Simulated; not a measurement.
# LiBiF6, Hartree-Fock: a self-consistent calculation at fixed positions

Program: an electronic-structure code (development build), plane waves with its own PAW datasets. The cell is strained, with displaced atoms. It was generated, and needn't be a real material.

## Input

Lengths are in Å, energies in eV and positions fractional. Keys for the starting density, mixing and convergence are left out.

```yaml
crystal:
  lattice:
    - [5.174688, 0.018748, 0.015609]
    - [-2.571107, 4.548561, 0.023063]
    - [0.003225, -3.006538, 4.657025]
  atoms:
    - { symbol: Li, position: [0.489175, 0.002392, 0.50481] }
    - { symbol: Bi, position: [0.981312, 0.980422, 0.99492] }
    - { symbol: F, position: [0.407019, 0.21412, 0.239335] }
    - { symbol: F, position: [0.000517, 0.411982, 0.240121] }
    - { symbol: F, position: [0.817632, 0.836421, 0.229902] }
    - { symbol: F, position: [0.589232, 0.79107, 0.772167] }
    - { symbol: F, position: [0.969759, 0.576713, 0.757507] }
    - { symbol: F, position: [0.186067, 0.169255, 0.763905] }
kpoints:
  mp_grid: { grid: [3, 3, 2], shift: [0, 0, 0] }
magnetization:
  spin_polarized: false
scf:
  occupations: { method: fermi_dirac, width: 0.0122 }
hamiltonian:
  pseudopotentials: { kind: paw }
  xc: hf
basis:
  ecutwfc: 420
```

## Result

The hybrid ran on the mesh above. Its free energy and density were then corrected to a 4×5×4 mesh, by adding the change that a PBE run showed between the two meshes.

- Free energy: -17260.2493 eV per cell, -2157.5312 eV per atom (its zero depends on the PAW datasets)
- Valence electrons: 60
- k-points at the start of the run: 10
- Spin: not polarised

Electrons near each atom are the smooth valence density's integral over a sphere (radii in Å: Li 1.40, Bi 1.40, F 0.96). The spheres may overlap, only waves up to 11 Å⁻¹ are summed, and the values aren't ionic charges.

| Atom | Electrons |
|---|---|
| Li 1 | 2.22 |
| Bi 2 | 13.87 |
| F 3 | 6.83 |
| F 4 | 6.85 |
| F 5 | 6.93 |
| F 6 | 6.89 |
| F 7 | 6.90 |
| F 8 | 6.84 |

Long-wave Fourier components of the smooth valence density, as the integral over the cell of the density times exp(-iG·r), in electrons:

| h k l | d, Å | Re | Im |
|---|---|---|---|
| 0 0 1 | 4.677 | 11.8 | 0.35 |
| 0 1 -1 | 4.317 | 16.1 | 1.63 |
| 1 0 0 | 4.312 | 15.0 | 1.98 |
| 1 -1 0 | 4.275 | 14.4 | -0.65 |
| 0 1 0 | 3.846 | 9.61 | 0.50 |
| 1 -1 1 | 3.777 | 9.14 | 0.97 |
| 1 0 -1 | 3.776 | 7.85 | 1.73 |
| 1 0 1 | 2.786 | 11.8 | 1.34 |
| 1 -1 -1 | 2.765 | 12.5 | 0.26 |
| 0 1 -2 | 2.762 | 11.0 | 1.09 |
| 1 1 -1 | 2.628 | -4.79 | 2.17 |
| 1 -2 1 | 2.612 | -6.29 | -1.10 |
| 2 -1 0 | 2.587 | -4.39 | -0.50 |
| 0 1 1 | 2.404 | -1.22 | 1.28 |

This state isn't known to be the ground state.
